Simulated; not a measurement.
# CaO6Ni, r2SCAN +U with spin-orbit coupling: a self-consistent calculation at fixed positions

Program: an electronic-structure code (development build), plane waves with its own PAW datasets. The cell is a known structure type with other elements put in, at an estimated volume. It was generated, and needn't be a real material.

## Input

Lengths are in Å, energies in eV and positions fractional. Keys for the starting density, mixing and convergence are left out.

```yaml
crystal:
  lattice:
    - [2.59981, 1.500997, 4.24547]
    - [-2.59981, 1.500997, 4.24547]
    - [-2.59981, -4.503001, 0.0]
  atoms:
    - { symbol: Ca, position: [0.0, 0.5, 0.5] }
    - { symbol: O, position: [0.468, 0.724, 0.234] }
    - { symbol: O, position: [0.958, 0.234, 0.724] }
    - { symbol: O, position: [0.958, 0.234, 0.234] }
    - { symbol: O, position: [0.532, 0.276, 0.766] }
    - { symbol: O, position: [0.042, 0.766, 0.766] }
    - { symbol: O, position: [0.042, 0.766, 0.276] }
    - { symbol: Ni, position: [0.0, 0.0, 0.0], spin: 2, spin_axis: [-0.5, -0.86603, 0.0] }
kpoints:
  mp_grid: { grid: [5, 4, 4], shift: [0.0, 0.5, 0.5] }
magnetization:
  noncollinear: true
  spin_orbit: true
scf:
  occupations: { method: fermi_dirac, width: 0.0929 }
hamiltonian:
  pseudopotentials: { kind: paw_fr }
  xc: r2scan
  hubbard:
    projectors: all-electron-ortho-atomic
    sites: [{ species: Ni, l: d, u: 4.62, j: 0.79 }]
basis:
  ecutwfc: 500
```

## Result

- Free energy: -11056.6891 eV per cell, -1382.0861 eV per atom (its zero depends on the PAW datasets)
- Energy extrapolated to zero smearing: -11056.6825 eV per cell
- Valence electrons: 64
- k-points at the start of the run: 40
- Spin: spinor wavefunctions
- Total spin moment of the cell: about (-3.0, -5.2, 0.0) μB

Electrons near each atom are the smooth valence density's integral over a sphere (radii in Å: Ca 1.40, O 0.95, Ni 1.38). The spheres may overlap, only waves up to 11 Å⁻¹ are summed, and the values aren't ionic charges. The spin moments are the program's own, under a smooth weight round each atom that overlaps its neighbours', so an atom can show some of a neighbour's spin and they needn't add up to the total.

| Atom | Electrons | Spin moment (x, y, z), μB |
|---|---|---|
| Ca 1 | 10.06 | -0.11, -0.19, 0.00 |
| O 2 | 5.53 | -0.48, -0.84, 0.00 |
| O 3 | 5.53 | -0.48, -0.84, 0.00 |
| O 4 | 5.53 | -0.48, -0.84, 0.00 |
| O 5 | 5.53 | -0.48, -0.84, 0.00 |
| O 6 | 5.53 | -0.48, -0.84, 0.00 |
| O 7 | 5.53 | -0.48, -0.84, 0.00 |
| Ni 8 | 20.93 | -0.13, -0.24, 0.00 |

Eigenvalues of the Hubbard occupation matrices (spin and orbital together):

- Ni 8 3d: 0.46 0.46 0.62 0.62 0.96 0.96 0.96 0.99 1.00 1.00

Long-wave Fourier components of the smooth valence density, as its integral over the cell times exp(-iG·r), in electrons:

| h k l | d, Å | Re | Im |
|---|---|---|---|
| 0 0 1 | 4.245 | 8.26 | 0.00 |
| 1 0 -1 | 4.245 | 8.26 | 0.00 |
| 0 1 0 | 4.245 | 8.26 | 0.00 |
| 1 1 0 | 4.245 | 18.9 | 0.00 |
| 1 0 0 | 3.677 | 30.4 | 0.00 |
| 0 1 1 | 3.677 | 30.4 | 0.00 |
| 1 1 -1 | 3.677 | 30.4 | 0.00 |
| 1 -1 -1 | 2.600 | 9.73 | 0.00 |
| 1 1 1 | 2.600 | 10.1 | 0.00 |
| 0 1 -1 | 2.600 | 9.73 | 0.00 |
| 1 0 -2 | 2.600 | 9.73 | 0.00 |
| 2 1 -1 | 2.600 | 10.1 | 0.00 |
| 1 2 0 | 2.600 | 10.1 | 0.00 |
| 1 -1 0 | 2.217 | 4.66 | 0.00 |

This state isn't known to be the ground state.
